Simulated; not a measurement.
# Sb2Ag2Ir2, PBE: a self-consistent calculation at fixed positions

Program: an electronic-structure code (development build), plane waves with its own PAW datasets. The cell is a known structure type with other elements put in, at an estimated volume. It was generated, and needn't be a real material.

## Input

Lengths are in Å, energies in eV and positions fractional. Keys for the starting density, mixing and convergence are left out.

```yaml
crystal:
  lattice:
    - [4.342299, 0.0, 0.0]
    - [0.0, 4.342299, 0.0]
    - [0.0, 0.0, 6.768622]
  atoms:
    - { symbol: Sb, position: [0.25, 0.25, 0.7292] }
    - { symbol: Sb, position: [0.75, 0.75, 0.2708] }
    - { symbol: Ag, position: [0.75, 0.25, 0.0] }
    - { symbol: Ag, position: [0.25, 0.75, 0.0] }
    - { symbol: Ir, position: [0.25, 0.25, 0.333] }
    - { symbol: Ir, position: [0.75, 0.75, 0.667] }
kpoints:
  mp_grid: { grid: [4, 4, 3], shift: [0.5, 0.5, 0.0] }
magnetization:
  spin_polarized: false
scf:
  occupations: { method: cold, width: 0.0232 }
  lower_state_search: "off"
hamiltonian:
  pseudopotentials: { kind: paw }
  xc: pbe
basis:
  ecutwfc: 420
```

## Result

- Free energy: -52017.6269 eV per cell, -8669.6045 eV per atom (its zero depends on the PAW datasets)
- Energy extrapolated to zero smearing: -52017.6271 eV per cell
- Valence electrons: 102
- k-points at the start of the run: 6
- Spin: not polarised

Electrons near each atom are the smooth valence density's integral over a sphere (radii in Å: Sb 1.40, Ag 1.40, Ir 1.40). The spheres may overlap, only waves up to 11 Å⁻¹ are summed, and the values aren't ionic charges.

| Atom | Electrons |
|---|---|
| Sb 1 | 13.05 |
| Sb 2 | 13.05 |
| Ag 3 | 18.08 |
| Ag 4 | 18.08 |
| Ir 5 | 15.64 |
| Ir 6 | 15.64 |

Long-wave Fourier components of the smooth valence density, as its integral over the cell times exp(-iG·r), in electrons:

| h k l | d, Å | Re | Im |
|---|---|---|---|
| 0 0 1 | 6.769 | 16.1 | 0.00 |
| 0 1 1 | 3.655 | -0.18 | 0.00 |
| 0 1 -1 | 3.655 | 0.18 | 0.00 |
| 1 0 1 | 3.655 | -0.18 | 0.00 |
| 1 0 -1 | 3.655 | 0.18 | 0.00 |
| 0 0 2 | 3.384 | -2.56 | 0.00 |
| 1 1 0 | 3.071 | -12.6 | 0.00 |
| 1 -1 0 | 3.071 | 12.6 | 0.00 |
| 1 1 1 | 2.796 | 35.2 | 0.00 |
| 1 1 -1 | 2.796 | 35.2 | 0.00 |
| 1 -1 1 | 2.796 | -35.2 | 0.00 |
| 1 -1 -1 | 2.796 | -35.2 | 0.00 |
| 0 1 2 | 2.669 | 11.0 | 0.00 |
| 0 1 -2 | 2.669 | -11.0 | 0.00 |

This state isn't known to be the ground state.
